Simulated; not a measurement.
# NbRu, LDA with spin-orbit coupling: a self-consistent calculation at fixed positions

Program: an electronic-structure code (development build), plane waves with its own PAW datasets. The cell matches entry 1538200 of the Crystallography Open Database, at 0.991 times its volume per atom.

## Input

Lengths are in Å, energies in eV and positions fractional. Keys for the starting density, mixing and convergence are left out.

```yaml
crystal:
  lattice:
    - [2.991163, 0.0, 0.0]
    - [0.0, 2.991163, 0.0]
    - [0.0, 0.0, 3.370044]
  atoms:
    - { symbol: Nb, position: [0.0, 0.0, 0.0] }
    - { symbol: Ru, position: [0.5, 0.5, 0.5] }
kpoints:
  mp_grid: { grid: [6, 6, 5], shift: [0.5, 0.5, 0.5] }
magnetization:
  noncollinear: true
  spin_orbit: true
scf:
  occupations: { method: fermi_dirac }
hamiltonian:
  pseudopotentials: { kind: paw_fr }
  xc: lda
basis:
  ecutwfc: 420
```

## Result

- Free energy: -10203.7313 eV per cell, -5101.8657 eV per atom (its zero depends on the PAW datasets)
- Energy extrapolated to zero smearing: -10203.6898 eV per cell
- Valence electrons: 29
- k-points at the start of the run: 18
- Spin: spinor wavefunctions, with every site's spin moment under 0.01 μB

Electrons near each atom are the smooth valence density's integral over a sphere (radii in Å: Nb 1.40, Ru 1.40). The spheres may overlap, only waves up to 11 Å⁻¹ are summed, and the values aren't ionic charges.

| Atom | Electrons |
|---|---|
| Nb 1 | 11.63 |
| Ru 2 | 15.48 |

Long-wave Fourier components of the smooth valence density, as its integral over the cell times exp(-iG·r), in electrons:

| h k l | d, Å | Re | Im |
|---|---|---|---|
| 0 0 1 | 3.370 | -3.02 | 0.00 |
| 0 1 0 | 2.991 | -2.88 | 0.00 |
| 1 0 0 | 2.991 | -2.88 | 0.00 |
| 0 1 1 | 2.237 | 11.3 | 0.00 |
| 0 1 -1 | 2.237 | 11.3 | 0.00 |
| 1 0 1 | 2.237 | 11.3 | 0.00 |
| 1 0 -1 | 2.237 | 11.3 | 0.00 |
| 1 1 0 | 2.115 | 10.4 | 0.00 |
| 1 -1 0 | 2.115 | 10.4 | 0.00 |
| 1 1 1 | 1.792 | -1.73 | 0.00 |
| 1 1 -1 | 1.792 | -1.73 | 0.00 |
| 1 -1 1 | 1.792 | -1.73 | 0.00 |
| 1 -1 -1 | 1.792 | -1.73 | 0.00 |
| 0 0 2 | 1.685 | 6.56 | 0.00 |

This state isn't known to be the ground state.
